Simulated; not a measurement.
# CdBi2BrO4, PBE: a self-consistent calculation at fixed positions

Program: an electronic-structure code (development build), plane waves with its own PAW datasets. The cell is a known structure type with other elements put in, then strained and with its atoms displaced. It was generated, and needn't be a real material.

## Input

Lengths are in Å, energies in eV and positions fractional. Keys for the starting density, mixing and convergence are left out.

```yaml
crystal:
  lattice:
    - [3.954627, 0.035057, 0.028629]
    - [0.035057, 3.847313, -0.09839]
    - [0.067897, -0.233345, 8.910856]
  atoms:
    - { symbol: Cd, position: [0.026183, 0.016607, 0.005857] }
    - { symbol: Bi, position: [0.506106, 0.488961, 0.730152] }
    - { symbol: Bi, position: [0.502116, 0.495249, 0.257194] }
    - { symbol: Br, position: [0.067203, 0.993562, 0.496274] }
    - { symbol: O, position: [0.531393, 0.003203, 0.847849] }
    - { symbol: O, position: [0.000286, 0.459284, 0.852105] }
    - { symbol: O, position: [0.47858, 0.016391, 0.152029] }
    - { symbol: O, position: [0.019228, 0.502833, 0.14361] }
kpoints:
  mp_grid: { grid: [5, 5, 2], shift: [0.5, 0.5, 0.5] }
magnetization:
  spin_polarized: false
scf:
  occupations: { method: fermi_dirac, width: 0.02 }
  lower_state_search: "off"
hamiltonian:
  pseudopotentials: { kind: paw }
  xc: pbe
basis:
  ecutwfc: 420
```

## Result

- Free energy: -38097.6950 eV per cell, -4762.2119 eV per atom (its zero depends on the PAW datasets)
- Energy extrapolated to zero smearing: -38097.6889 eV per cell
- Valence electrons: 81
- k-points at the start of the run: 25
- Spin: not polarised

Electrons near each atom are the smooth valence density's integral over a sphere (radii in Å: Cd 1.40, Bi 1.40, Br 1.40, O 0.95). The spheres may overlap, only waves up to 11 Å⁻¹ are summed, and the values aren't ionic charges.

| Atom | Electrons |
|---|---|
| Cd 1 | 18.76 |
| Bi 2 | 12.73 |
| Bi 3 | 12.87 |
| Br 4 | 6.05 |
| O 5 | 5.62 |
| O 6 | 5.59 |
| O 7 | 5.70 |
| O 8 | 5.65 |

Long-wave Fourier components of the smooth valence density, as its integral over the cell times exp(-iG·r), in electrons:

| h k l | d, Å | Re | Im |
|---|---|---|---|
| 0 0 1 | 8.901 | 24.1 | -0.83 |
| 0 0 2 | 4.451 | -6.30 | -2.71 |
| 1 0 0 | 3.954 | -0.33 | -4.10 |
| 0 1 0 | 3.843 | 0.33 | -4.19 |
| 1 0 1 | 3.634 | 11.2 | -1.51 |
| 0 1 -1 | 3.597 | 11.4 | -2.18 |
| 1 0 -1 | 3.593 | 15.5 | -0.73 |
| 0 1 1 | 3.463 | 13.4 | -3.07 |
| 0 1 -2 | 2.986 | 30.2 | -0.62 |
| 1 0 2 | 2.979 | 29.7 | -3.35 |
| 0 0 3 | 2.967 | -2.34 | -1.53 |
| 1 0 -2 | 2.933 | 33.1 | -4.01 |
| 0 1 2 | 2.837 | 29.7 | 0.45 |
| 1 1 0 | 2.782 | 12.2 | -3.69 |

This state isn't known to be the ground state.
